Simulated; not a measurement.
# Li2Cl8Gd2, PBE: a self-consistent calculation at fixed positions

Program: an electronic-structure code (development build), plane waves with its own PAW datasets. The cell matches entry 1535276 of the Crystallography Open Database, at 0.992 times its volume per atom.

## Input

Lengths are in Å, energies in eV and positions fractional. Keys for the starting density, mixing and convergence are left out.

```yaml
crystal:
  lattice:
    - [0.0, 6.445266, 0.0]
    - [6.445266, 0.0, 0.0]
    - [3.222633, 3.222633, -6.563441]
  atoms:
    - { symbol: Li, position: [0.375, 0.125, 0.75] }
    - { symbol: Li, position: [0.625, 0.875, 0.25] }
    - { symbol: Cl, position: [0.8758, 0.6733, 0.0894] }
    - { symbol: Cl, position: [0.1733, 0.0348, 0.5894] }
    - { symbol: Cl, position: [0.5348, 0.2373, 0.0894] }
    - { symbol: Cl, position: [0.7373, 0.3758, 0.5894] }
    - { symbol: Cl, position: [0.1242, 0.3267, 0.9106] }
    - { symbol: Cl, position: [0.8267, 0.9652, 0.4106] }
    - { symbol: Cl, position: [0.4652, 0.7627, 0.9106] }
    - { symbol: Cl, position: [0.2627, 0.6242, 0.4106] }
    - { symbol: Gd, position: [0.875, 0.625, 0.75] }
    - { symbol: Gd, position: [0.125, 0.375, 0.25] }
kpoints:
  mp_grid: { grid: [3, 3, 3], shift: [0.0, 0.0, 0.0] }
magnetization:
  spin_polarized: false
scf:
  occupations: { method: fermi_dirac }
  lower_state_search: "off"
hamiltonian:
  pseudopotentials: { kind: paw }
  xc: pbe
basis:
  ecutwfc: 420
```

## Result

- Free energy: -27719.7001 eV per cell, -2309.9750 eV per atom (its zero depends on the PAW datasets)
- Energy extrapolated to zero smearing: -27718.8542 eV per cell
- Valence electrons: 98
- k-points at the start of the run: 6
- Spin: not polarised

Electrons near each atom are the smooth valence density's integral over a sphere (radii in Å: Li 1.40, Cl 1.28, Gd 1.40). The spheres may overlap, only waves up to 11 Å⁻¹ are summed, and the values aren't ionic charges.

| Atom | Electrons |
|---|---|
| Li 1 | 2.83 |
| Li 2 | 2.83 |
| Cl 3 | 6.25 |
| Cl 4 | 6.25 |
| Cl 5 | 6.25 |
| Cl 6 | 6.25 |
| Cl 7 | 6.25 |
| Cl 8 | 6.25 |
| Cl 9 | 6.25 |
| Cl 10 | 6.25 |
| Gd 11 | 15.67 |
| Gd 12 | 15.67 |

Long-wave Fourier components of the smooth valence density, as the integral over the cell of the density times exp(-iG·r), in electrons:

| h k l | d, Å | Re | Im |
|---|---|---|---|
| 0 1 0 | 5.785 | -19.0 | 0.00 |
| 0 1 1 | 5.785 | -19.0 | 0.00 |
| 1 0 0 | 5.785 | 19.0 | 0.00 |
| 1 0 1 | 5.785 | -19.0 | 0.00 |
| 1 1 0 | 3.744 | -26.6 | 0.00 |
| 1 1 2 | 3.744 | 26.6 | 0.00 |
| 1 -1 1 | 3.744 | 26.6 | 0.00 |
| 1 -1 -1 | 3.744 | -26.6 | 0.00 |
| 0 1 2 | 3.620 | 5.44 | 0.00 |
| 0 1 -1 | 3.620 | 5.44 | 0.00 |
| 1 0 2 | 3.620 | -5.44 | 0.00 |
| 1 0 -1 | 3.620 | 5.44 | 0.00 |
| 0 0 2 | 3.282 | -12.5 | 0.00 |
| 0 2 1 | 3.223 | 3.22 | 0.00 |

This state isn't known to be the ground state. Spin polarisation was switched off, and a magnetic state may lie much lower.
